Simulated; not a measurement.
# Mn2C2O5S, PBE +U: a self-consistent calculation at fixed positions

Program: an electronic-structure code (development build), plane waves with its own PAW datasets. The cell is a crystal's, with a point defect. It was generated, and needn't be a real material.

## Input

Lengths are in Å, energies in eV and positions fractional. Keys for the starting density, mixing and convergence are left out.

```yaml
crystal:
  lattice:
    - [5.061217, 0.046558, -0.080894]
    - [-2.490288, 4.302889, 0.030966]
    - [-0.115248, -2.896067, 5.548875]
  atoms:
    - { symbol: Mn, position: [0.000754, 0.001923, 0.000765] }
    - { symbol: Mn, position: [0.496016, 0.001935, 0.499507] }
    - { symbol: C, position: [0.251885, 0.502836, 0.752288] }
    - { symbol: C, position: [0.747379, 0.505206, 0.247855] }
    - { symbol: O, position: [0.510642, 0.495631, 0.750263] }
    - { symbol: O, position: [0.251319, 0.774061, 0.747216] }
    - { symbol: O, position: [0.982085, 0.229248, 0.749785] }
    - { symbol: O, position: [0.476772, 0.503411, 0.250871] }
    - { symbol: O, position: [0.747418, 0.228569, 0.249821] }
    - { symbol: S, position: [0.019573, 0.773908, 0.250859] }
kpoints:
  mp_grid: { grid: [4, 5, 3], shift: [0.0, 0.0, 0.5] }
magnetization:
  spin_polarized: true
scf:
  occupations: { method: fermi_dirac }
hamiltonian:
  pseudopotentials: { kind: paw }
  xc: pbe
  hubbard:
    projectors: all-electron-ortho-atomic
    sites: [{ species: Mn, l: d, u_eff: 6.58 }]
basis:
  ecutwfc: 420
```

## Result

- Free energy: -12031.7400 eV per cell, -1203.1740 eV per atom (its zero depends on the PAW datasets)
- Energy extrapolated to zero smearing: -12031.7400 eV per cell
- Valence electrons: 74
- k-points at the start of the run: 31
- Spin: collinear
- Total spin moment of the cell: about 0.0 μB

Electrons near each atom are the smooth valence density's integral over a sphere (radii in Å: Mn 1.40, C 1.06, O 0.95, S 1.32). The spheres may overlap, only waves up to 11 Å⁻¹ are summed, and the values aren't ionic charges. The spin moments are the program's own, from other spheres that don't overlap.

| Atom | Electrons | Spin moment, μB |
|---|---|---|
| Mn 1 | 13.85 | -4.36 |
| Mn 2 | 13.86 | 4.36 |
| C 3 | 5.23 | 0.00 |
| C 4 | 5.46 | 0.00 |
| O 5 | 5.88 | 0.00 |
| O 6 | 5.83 | 0.00 |
| O 7 | 5.83 | 0.00 |
| O 8 | 5.84 | 0.00 |
| O 9 | 5.81 | 0.00 |
| S 10 | 6.64 | 0.00 |

Long-wave Fourier components of the smooth valence density, as its integral over the cell times exp(-iG·r), in electrons:

| h k l | d, Å | Re | Im |
|---|---|---|---|
| 0 0 1 | 5.540 | -0.06 | 0.61 |
| 1 0 0 | 4.225 | -1.39 | -0.57 |
| 1 -1 0 | 4.218 | 0.31 | 1.03 |
| 0 1 -1 | 4.190 | 0.83 | -0.29 |
| 1 0 -1 | 3.939 | 10.0 | -0.93 |
| 0 1 0 | 3.831 | 10.5 | -1.51 |
| 1 -1 1 | 3.802 | 12.0 | 0.42 |
| 1 -1 -1 | 3.038 | 29.7 | 0.54 |
| 0 1 -2 | 3.002 | 31.1 | 1.56 |
| 1 0 1 | 2.978 | 31.6 | 2.05 |
| 0 0 2 | 2.770 | -7.73 | -0.12 |
| 1 0 -2 | 2.692 | 2.00 | -0.07 |
| 0 1 1 | 2.631 | -1.63 | 0.24 |
| 1 -1 2 | 2.606 | -0.29 | -2.38 |

This state isn't known to be the ground state.
